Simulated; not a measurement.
# K8Ca4Zn2Te2N4H8, BLYP: a self-consistent calculation at fixed positions

Program: an electronic-structure code (development build), plane waves with its own PAW datasets. The cell is a stack of two films. It was generated, and needn't be a real material.

## Input

Lengths are in Å, energies in eV and positions fractional. Keys for the starting density, mixing and convergence are left out.

```yaml
crystal:
  lattice:
    - [8.883512, 0.018425, -0.286685]
    - [0.016158, 7.795833, 0.119483]
    - [-0.314553, 0.149495, 9.543658]
  atoms:
    - { symbol: K, position: [0.707795, 0.148714, 0.455322] }
    - { symbol: K, position: [0.207397, 0.936661, 0.154663] }
    - { symbol: K, position: [0.355918, 0.650069, 0.459834] }
    - { symbol: K, position: [0.851258, 0.434502, 0.149413] }
    - { symbol: Ca, position: [0.384019, 0.032507, 0.455033] }
    - { symbol: Ca, position: [0.887251, 0.055426, 0.149727] }
    - { symbol: Ca, position: [0.672513, 0.531269, 0.459684] }
    - { symbol: Ca, position: [0.172201, 0.555608, 0.154084] }
    - { symbol: K, position: [0.956084, 0.771691, 0.457783] }
    - { symbol: K, position: [0.457406, 0.316184, 0.150287] }
    - { symbol: K, position: [0.10213, 0.261464, 0.457552] }
    - { symbol: K, position: [0.603094, 0.821483, 0.153206] }
    - { symbol: Zn, position: [0.262603, 0.129459, 0.711681] }
    - { symbol: Zn, position: [0.071837, 0.630364, 0.86493] }
    - { symbol: Te, position: [0.327569, 0.49962, 0.734418] }
    - { symbol: Te, position: [0.001167, 0.000609, 0.839851] }
    - { symbol: "N", position: [0.486163, 0.01327, 0.790302] }
    - { symbol: "N", position: [0.8475, 0.515813, 0.796333] }
    - { symbol: H, position: [0.476232, 0.863301, 0.786948] }
    - { symbol: H, position: [0.860019, 0.364362, 0.79492] }
    - { symbol: H, position: [0.588886, 0.040507, 0.728236] }
    - { symbol: H, position: [0.752799, 0.5446, 0.85146] }
    - { symbol: "N", position: [0.530786, 0.076933, 0.910278] }
    - { symbol: "N", position: [0.802697, 0.58017, 0.678417] }
    - { symbol: H, position: [0.519731, 0.212509, 0.902995] }
    - { symbol: H, position: [0.816207, 0.712541, 0.679287] }
    - { symbol: H, position: [0.664173, 0.059756, 0.897287] }
    - { symbol: H, position: [0.681123, 0.553932, 0.6803] }
kpoints:
  mp_grid: { grid: [2, 3, 2], shift: [0.5, 0.0, 0.5] }
magnetization:
  spin_polarized: false
scf:
  occupations: { method: fermi_dirac }
  lower_state_search: "off"
hamiltonian:
  pseudopotentials: { kind: paw }
  xc: blyp
basis:
  ecutwfc: 420
```

## Result

- Free energy: -41946.5704 eV per cell, -1498.0918 eV per atom (its zero depends on the PAW datasets)
- Energy extrapolated to zero smearing: -41946.3383 eV per cell
- Valence electrons: 196
- k-points at the start of the run: 6
- Spin: not polarised

Electrons near each atom are the smooth valence density's integral over a sphere (radii in Å: K 1.40, Ca 1.40, Zn 1.40, Te 1.40, N 1.02, H 0.66). The spheres may overlap, only waves up to 11 Å⁻¹ are summed, and the values aren't ionic charges.

| Atom | Electrons |
|---|---|
| K 1 | 7.93 |
| K 2 | 7.94 |
| K 3 | 8.01 |
| K 4 | 7.94 |
| Ca 5 | 8.51 |
| Ca 6 | 8.49 |
| Ca 7 | 8.57 |
| Ca 8 | 8.50 |
| K 9 | 7.89 |
| K 10 | 7.89 |
| K 11 | 7.92 |
| K 12 | 7.89 |
| Zn 13 | 11.18 |
| Zn 14 | 11.14 |
| Te 15 | 14.12 |
| Te 16 | 14.10 |
| N 17 | 5.55 |
| N 18 | 5.74 |
| H 19 | 0.73 |
| H 20 | 0.71 |
| H 21 | 0.80 |
| H 22 | 0.93 |
| N 23 | 5.57 |
| N 24 | 5.84 |
| H 25 | 0.90 |
| H 26 | 0.93 |
| H 27 | 0.72 |
| H 28 | 0.87 |

Long-wave Fourier components of the smooth valence density, as its integral over the cell times exp(-iG·r), in electrons:

| h k l | d, Å | Re | Im |
|---|---|---|---|
| 0 0 1 | 9.525 | -2.44 | 14.1 |
| 1 0 0 | 8.869 | 9.72 | -16.3 |
| 0 1 0 | 7.793 | 0.94 | -0.18 |
| 1 0 -1 | 6.713 | -0.43 | -5.00 |
| 1 0 1 | 6.290 | 29.8 | 5.56 |
| 0 1 1 | 6.126 | 7.72 | 0.20 |
| 0 1 -1 | 5.941 | 6.92 | 5.49 |
| 1 1 0 | 5.871 | -2.45 | 8.46 |
| 1 -1 0 | 5.838 | 0.66 | -12.0 |
| 1 -1 -1 | 5.131 | -19.1 | -8.13 |
| 1 1 -1 | 5.042 | 10.7 | 25.3 |
| 1 1 1 | 4.954 | -2.71 | 6.21 |
| 1 -1 1 | 4.836 | 0.90 | 13.2 |
| 0 0 2 | 4.763 | -17.1 | 2.84 |

This state isn't known to be the ground state.
